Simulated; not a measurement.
# CuB7P8, PBE: a self-consistent calculation at fixed positions

Program: an electronic-structure code (development build), plane waves with its own PAW datasets. The cell is a crystal's, with a point defect. It was generated, and needn't be a real material.

## Input

Lengths are in Å, energies in eV and positions fractional. Keys for the starting density, mixing and convergence are left out.

```yaml
crystal:
  lattice:
    - [0.0, 4.59177, 4.59177]
    - [4.59177, 0.0, 4.59177]
    - [4.59177, 4.59177, 0.0]
  atoms:
    - { symbol: Cu, position: [0.0, 0.0, 0.0], spin: 1.0 }
    - { symbol: B, position: [0.0, 0.0, 0.5] }
    - { symbol: B, position: [0.0, 0.5, 0.0] }
    - { symbol: B, position: [0.0, 0.5, 0.5] }
    - { symbol: B, position: [0.5, 0.0, 0.0] }
    - { symbol: B, position: [0.5, 0.0, 0.5] }
    - { symbol: B, position: [0.5, 0.5, 0.0] }
    - { symbol: B, position: [0.5, 0.5, 0.5] }
    - { symbol: P, position: [0.128508348, 0.128508348, 0.128508348] }
    - { symbol: P, position: [0.128508348, 0.128508348, 0.614474955] }
    - { symbol: P, position: [0.128508348, 0.614474955, 0.128508348] }
    - { symbol: P, position: [0.125, 0.625, 0.625] }
    - { symbol: P, position: [0.614474955, 0.128508348, 0.128508348] }
    - { symbol: P, position: [0.625, 0.125, 0.625] }
    - { symbol: P, position: [0.625, 0.625, 0.125] }
    - { symbol: P, position: [0.625, 0.625, 0.625] }
kpoints:
  mp_grid: { grid: [4, 4, 4], shift: [0.0, 0.0, 0.0] }
magnetization:
  spin_polarized: true
scf:
  occupations: { method: fermi_dirac }
hamiltonian:
  pseudopotentials: { kind: paw }
  xc: pbe
basis:
  ecutwfc: 420
total_charge: -1
```

## Result

- Free energy: -13755.6175 eV per cell, -859.7261 eV per atom (its zero depends on the PAW datasets)
- Energy extrapolated to zero smearing: -13755.5847 eV per cell
- Valence electrons: 81
- k-points at the start of the run: 8
- Spin: collinear, with every site's spin moment under 0.01 μB

Electrons near each atom are the smooth valence density's integral over a sphere (radii in Å: Cu 1.40, B 1.15, P 1.39). The spheres may overlap, only waves up to 11 Å⁻¹ are summed, and the values aren't ionic charges.

| Atom | Electrons |
|---|---|
| Cu 1 | 20.05 |
| B 2 | 3.25 |
| B 3 | 3.25 |
| B 4 | 3.25 |
| B 5 | 3.25 |
| B 6 | 3.25 |
| B 7 | 3.25 |
| B 8 | 3.25 |
| P 9 | 5.40 |
| P 10 | 5.40 |
| P 11 | 5.40 |
| P 12 | 5.17 |
| P 13 | 5.40 |
| P 14 | 5.17 |
| P 15 | 5.17 |
| P 16 | 5.17 |

Long-wave Fourier components of the smooth valence density, as its integral over the cell times exp(-iG·r), in electrons:

| h k l | d, Å | Re | Im |
|---|---|---|---|
| 0 0 1 | 5.302 | 14.8 | -0.43 |
| 0 1 0 | 5.302 | 14.8 | -0.43 |
| 1 0 0 | 5.302 | 14.8 | -0.43 |
| 1 1 1 | 5.302 | 14.8 | 0.43 |
| 0 1 1 | 4.592 | 14.1 | 0.00 |
| 1 0 1 | 4.592 | 14.1 | 0.00 |
| 1 1 0 | 4.592 | 14.1 | 0.00 |
| 0 1 -1 | 3.247 | 13.5 | 0.00 |
| 1 0 -1 | 3.247 | 13.5 | 0.00 |
| 1 1 2 | 3.247 | 13.5 | 0.00 |
| 1 2 1 | 3.247 | 13.5 | 0.00 |
| 1 -1 0 | 3.247 | 13.5 | 0.00 |
| 2 1 1 | 3.247 | 13.5 | 0.00 |
| 0 1 2 | 2.769 | 12.7 | 0.07 |

This state isn't known to be the ground state.
